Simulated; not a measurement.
# La2InGePd4, PBE: a self-consistent calculation at fixed positions

Program: an electronic-structure code (development build), plane waves with its own PAW datasets. The cell is a crystal's, with a point defect. It was generated, and needn't be a real material.

## Input

Lengths are in Å, energies in eV and positions fractional. Keys for the starting density, mixing and convergence are left out.

```yaml
crystal:
  lattice:
    - [2.240226, 3.836357, -0.073715]
    - [-2.417458, 3.938682, -0.008973]
    - [-0.13039, -0.096148, 8.856945]
  atoms:
    - { symbol: La, position: [0.348674, 0.336014, 0.263786] }
    - { symbol: La, position: [0.679782, 0.677056, 0.76949] }
    - { symbol: In, position: [0.060907, 0.005919, 0.988882] }
    - { symbol: Ge, position: [0.02329, 0.011041, 0.502641] }
    - { symbol: Pd, position: [0.327292, 0.338132, 0.568119] }
    - { symbol: Pd, position: [0.634592, 0.703432, 0.062558] }
    - { symbol: Pd, position: [0.386352, 0.260304, 0.941834] }
    - { symbol: Pd, position: [0.681211, 0.692076, 0.433376] }
kpoints:
  mp_grid: { grid: [5, 5, 2], shift: [0.5, 0.5, 0.5] }
magnetization:
  spin_polarized: false
scf:
  occupations: { method: fermi_dirac, width: 0.0341 }
  lower_state_search: "off"
hamiltonian:
  pseudopotentials: { kind: paw }
  xc: pbe
basis:
  ecutwfc: 420
```

## Result

- Free energy: -50287.8334 eV per cell, -6285.9792 eV per atom (its zero depends on the PAW datasets)
- Energy extrapolated to zero smearing: -50287.8262 eV per cell
- Valence electrons: 121
- k-points at the start of the run: 25
- Spin: not polarised

Electrons near each atom are the smooth valence density's integral over a sphere (radii in Å: La 1.40, In 1.40, Ge 1.40, Pd 1.40). The spheres may overlap, only waves up to 11 Å⁻¹ are summed, and the values aren't ionic charges.

| Atom | Electrons |
|---|---|
| La 1 | 8.31 |
| La 2 | 8.37 |
| In 3 | 12.03 |
| Ge 4 | 12.96 |
| Pd 5 | 17.42 |
| Pd 6 | 17.69 |
| Pd 7 | 17.72 |
| Pd 8 | 17.40 |

Long-wave Fourier components of the smooth valence density, as its integral over the cell times exp(-iG·r), in electrons:

| h k l | d, Å | Re | Im |
|---|---|---|---|
| 0 0 1 | 8.853 | -0.33 | 0.74 |
| 0 0 2 | 4.426 | 48.9 | 3.02 |
| 0 1 0 | 4.073 | -2.63 | -0.27 |
| 1 0 0 | 3.914 | -18.4 | -2.90 |
| 1 1 0 | 3.884 | -19.1 | -4.05 |
| 0 1 1 | 3.720 | 14.6 | 1.13 |
| 0 1 -1 | 3.681 | -5.63 | -1.65 |
| 1 0 -1 | 3.628 | -17.2 | -1.09 |
| 1 1 -1 | 3.586 | 5.41 | -4.84 |
| 1 0 1 | 3.533 | -1.30 | 1.01 |
| 1 1 1 | 3.528 | -9.50 | -4.09 |
| 0 1 2 | 3.018 | 11.0 | 2.36 |
| 1 0 -2 | 2.986 | 5.84 | -3.62 |
| 0 1 -2 | 2.977 | 11.2 | -4.38 |

This state isn't known to be the ground state.
